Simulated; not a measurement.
# O6C2TeMg, PBE: a self-consistent calculation at fixed positions

Program: an electronic-structure code (development build), plane waves with its own PAW datasets. The cell is a known structure type with other elements put in, at an estimated volume. It was generated, and needn't be a real material.

## Input

Lengths are in Å, energies in eV and positions fractional. Keys for the starting density, mixing and convergence are left out.

```yaml
crystal:
  lattice:
    - [0.0, 3.516019, 3.516019]
    - [3.516019, 0.0, 3.516019]
    - [3.516019, 3.516019, 0.0]
  atoms:
    - { symbol: O, position: [0.7393, 0.2607, 0.2607] }
    - { symbol: O, position: [0.2607, 0.7393, 0.2607] }
    - { symbol: O, position: [0.2607, 0.7393, 0.7393] }
    - { symbol: O, position: [0.7393, 0.2607, 0.7393] }
    - { symbol: O, position: [0.2607, 0.2607, 0.7393] }
    - { symbol: O, position: [0.7393, 0.7393, 0.2607] }
    - { symbol: C, position: [0.25, 0.25, 0.25] }
    - { symbol: C, position: [0.75, 0.75, 0.75] }
    - { symbol: Te, position: [0.5, 0.5, 0.5] }
    - { symbol: Mg, position: [0.0, 0.0, 0.0] }
kpoints:
  mp_grid: { grid: [5, 5, 5], shift: [0.0, 0.0, 0.0] }
magnetization:
  spin_polarized: false
scf:
  occupations: { method: fermi_dirac }
  lower_state_search: "off"
hamiltonian:
  pseudopotentials: { kind: paw }
  xc: pbe
basis:
  ecutwfc: 420
```

## Result

- Free energy: -12781.1220 eV per cell, -1278.1122 eV per atom (its zero depends on the PAW datasets)
- Energy extrapolated to zero smearing: -12781.0600 eV per cell
- Valence electrons: 70
- k-points at the start of the run: 10
- Spin: not polarised

Electrons near each atom are the smooth valence density's integral over a sphere (radii in Å: O 0.95, C 1.06, Te 1.40, Mg 1.40). The spheres may overlap, only waves up to 11 Å⁻¹ are summed, and the values aren't ionic charges.

| Atom | Electrons |
|---|---|
| O 1 | 5.95 |
| O 2 | 5.95 |
| O 3 | 5.95 |
| O 4 | 5.95 |
| O 5 | 5.95 |
| O 6 | 5.95 |
| C 7 | 2.76 |
| C 8 | 2.76 |
| Te 9 | 19.22 |
| Mg 10 | 11.82 |

Long-wave Fourier components of the smooth valence density, as its integral over the cell times exp(-iG·r), in electrons:

| h k l | d, Å | Re | Im |
|---|---|---|---|
| 0 0 1 | 4.060 | -5.31 | 0.00 |
| 0 1 0 | 4.060 | -5.31 | 0.00 |
| 1 0 0 | 4.060 | -5.31 | 0.00 |
| 1 1 1 | 4.060 | -5.31 | 0.00 |
| 0 1 1 | 3.516 | 23.2 | 0.00 |
| 1 0 1 | 3.516 | 23.2 | 0.00 |
| 1 1 0 | 3.516 | 23.2 | 0.00 |
| 1 2 1 | 2.486 | 9.62 | 0.00 |
| 2 1 1 | 2.486 | 9.62 | 0.00 |
| 0 1 -1 | 2.486 | 9.62 | 0.00 |
| 1 0 -1 | 2.486 | 9.62 | 0.00 |
| 1 1 2 | 2.486 | 9.62 | 0.00 |
| 1 -1 0 | 2.486 | 9.62 | 0.00 |
| 0 1 2 | 2.120 | -0.16 | 0.00 |

This state isn't known to be the ground state.
